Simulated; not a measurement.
# K2F6RhNa, PBE: a self-consistent calculation at fixed positions

Program: an electronic-structure code (development build), plane waves with its own PAW datasets. The cell is strained, with displaced atoms. It was generated, and needn't be a real material.

## Input

Lengths are in Å, energies in eV and positions fractional. Keys for the starting density, mixing and convergence are left out.

```yaml
crystal:
  lattice:
    - [-0.053641, 4.249097, 4.325988]
    - [4.179148, 0.018056, 4.254291]
    - [4.110523, 4.108775, 0.086681]
  atoms:
    - { symbol: K, position: [0.235268, 0.285802, 0.267551] }
    - { symbol: K, position: [0.735653, 0.7457, 0.776093] }
    - { symbol: F, position: [0.71309, 0.251433, 0.236797] }
    - { symbol: F, position: [0.204201, 0.809176, 0.239825] }
    - { symbol: F, position: [0.234263, 0.747951, 0.754889] }
    - { symbol: F, position: [0.741602, 0.235256, 0.7319] }
    - { symbol: F, position: [0.222525, 0.261592, 0.724512] }
    - { symbol: F, position: [0.777536, 0.720301, 0.247256] }
    - { symbol: Rh, position: [0.948328, 0.056288, 0.974648] }
    - { symbol: Na, position: [0.448303, 0.504168, 0.554855] }
kpoints:
  mp_grid: { grid: [4, 4, 4], shift: [0.0, 0.0, 0.5] }
magnetization:
  spin_polarized: false
scf:
  occupations: { method: fermi_dirac, width: 0.0257 }
  lower_state_search: "off"
hamiltonian:
  pseudopotentials: { kind: paw }
  xc: pbe
total_charge: 2
basis:
  ecutwfc: 420
```

## Result

- Free energy: -15827.1022 eV per cell, -1582.7102 eV per atom (its zero depends on the PAW datasets)
- Energy extrapolated to zero smearing: -15827.0761 eV per cell
- Valence electrons: 84
- k-points at the start of the run: 32
- Spin: not polarised

Electrons near each atom are the smooth valence density's integral over a sphere (radii in Å: K 1.40, F 0.96, Rh 1.40, Na 1.40). The spheres may overlap, only waves up to 11 Å⁻¹ are summed, and the values aren't ionic charges.

| Atom | Electrons |
|---|---|
| K 1 | 7.80 |
| K 2 | 7.77 |
| F 3 | 6.59 |
| F 4 | 6.51 |
| F 5 | 6.57 |
| F 6 | 6.62 |
| F 7 | 6.58 |
| F 8 | 6.52 |
| Rh 9 | 15.92 |
| Na 10 | 8.94 |

Long-wave Fourier components of the smooth valence density, as its integral over the cell times exp(-iG·r), in electrons:

| h k l | d, Å | Re | Im |
|---|---|---|---|
| 1 0 0 | 4.947 | 8.44 | 1.85 |
| 1 1 1 | 4.862 | 8.09 | 2.24 |
| 0 1 0 | 4.837 | 4.34 | -4.63 |
| 0 0 1 | 4.730 | 5.83 | 4.56 |
| 1 1 0 | 4.245 | 19.1 | 3.65 |
| 0 1 1 | 4.170 | 18.7 | -1.34 |
| 1 0 1 | 4.166 | 17.9 | 6.55 |
| 2 1 1 | 3.031 | 15.2 | 5.00 |
| 1 -1 0 | 2.992 | 14.1 | 5.24 |
| 1 2 1 | 2.981 | 15.1 | -9.62 |
| 1 0 -1 | 2.968 | 14.3 | 8.43 |
| 0 1 -1 | 2.919 | 14.8 | -0.07 |
| 1 1 2 | 2.905 | 14.8 | -4.42 |
| 2 1 0 | 2.582 | 1.43 | -1.38 |

This state isn't known to be the ground state.
